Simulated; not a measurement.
# Ag2P2Ce2, a composed functional: a self-consistent calculation at fixed positions

Program: an electronic-structure code (development build), plane waves with its own PAW datasets. The cell is a known structure type with other elements put in, then strained and with its atoms displaced. It was generated, and needn't be a real material.

## Input

Lengths are in Å, energies in eV and positions fractional. Keys for the starting density, mixing and convergence are left out.

```yaml
crystal:
  lattice:
    - [2.257073, 3.764856, -0.07976]
    - [-1.946076, 3.585302, -0.078988]
    - [-0.001416, -0.168021, 7.723449]
  atoms:
    - { symbol: Ag, position: [0.357017, 0.297848, 0.747825] }
    - { symbol: Ag, position: [0.612753, 0.644565, 0.256655] }
    - { symbol: P, position: [0.287971, 0.253547, 0.234768] }
    - { symbol: P, position: [0.636774, 0.69377, 0.754275] }
    - { symbol: Ce, position: [0.026841, 0.995533, 0.048711] }
    - { symbol: Ce, position: [0.996152, 0.016703, 0.507698] }
kpoints:
  mp_grid: { grid: [5, 5, 3], shift: [0.5, 0.0, 0.5] }
magnetization:
  spin_polarized: false
scf:
  occupations: { method: fermi_dirac }
  lower_state_search: "off"
hamiltonian:
  pseudopotentials: { kind: paw }
  xc: { exchange: rpw86, correlation: vwn5 }
basis:
  ecutwfc: 420
```

## Result

- Free energy: -30348.2055 eV per cell, -5058.0343 eV per atom (its zero depends on the PAW datasets)
- Energy extrapolated to zero smearing: -30347.9827 eV per cell
- Valence electrons: 72
- k-points at the start of the run: 38
- Spin: not polarised

Electrons near each atom are the smooth valence density's integral over a sphere (radii in Å: Ag 1.40, P 1.39, Ce 1.40). The spheres may overlap, only waves up to 11 Å⁻¹ are summed, and the values aren't ionic charges.

| Atom | Electrons |
|---|---|
| Ag 1 | 18.56 |
| Ag 2 | 18.68 |
| P 3 | 5.37 |
| P 4 | 5.03 |
| Ce 5 | 9.68 |
| Ce 6 | 9.46 |

Long-wave Fourier components of the smooth valence density, as its integral over the cell times exp(-iG·r), in electrons:

| h k l | d, Å | Re | Im |
|---|---|---|---|
| 0 0 1 | 7.718 | -0.91 | -2.55 |
| 0 0 2 | 3.859 | -23.0 | -4.08 |
| 1 0 0 | 3.779 | -9.87 | -3.50 |
| 1 1 0 | 3.663 | -0.41 | -5.62 |
| 0 1 0 | 3.512 | -2.03 | -3.01 |
| 1 0 -1 | 3.421 | -15.1 | -0.83 |
| 1 0 1 | 3.367 | 15.3 | -2.00 |
| 1 1 -1 | 3.366 | 22.1 | 7.42 |
| 1 1 1 | 3.255 | -22.6 | -7.10 |
| 0 1 -1 | 3.224 | -18.7 | -1.87 |
| 0 1 1 | 3.170 | 19.0 | 2.41 |
| 1 0 -2 | 2.728 | 26.1 | 4.58 |
| 1 1 -2 | 2.716 | 15.1 | 4.33 |
| 1 0 2 | 2.673 | 22.2 | -1.56 |

This state isn't known to be the ground state.
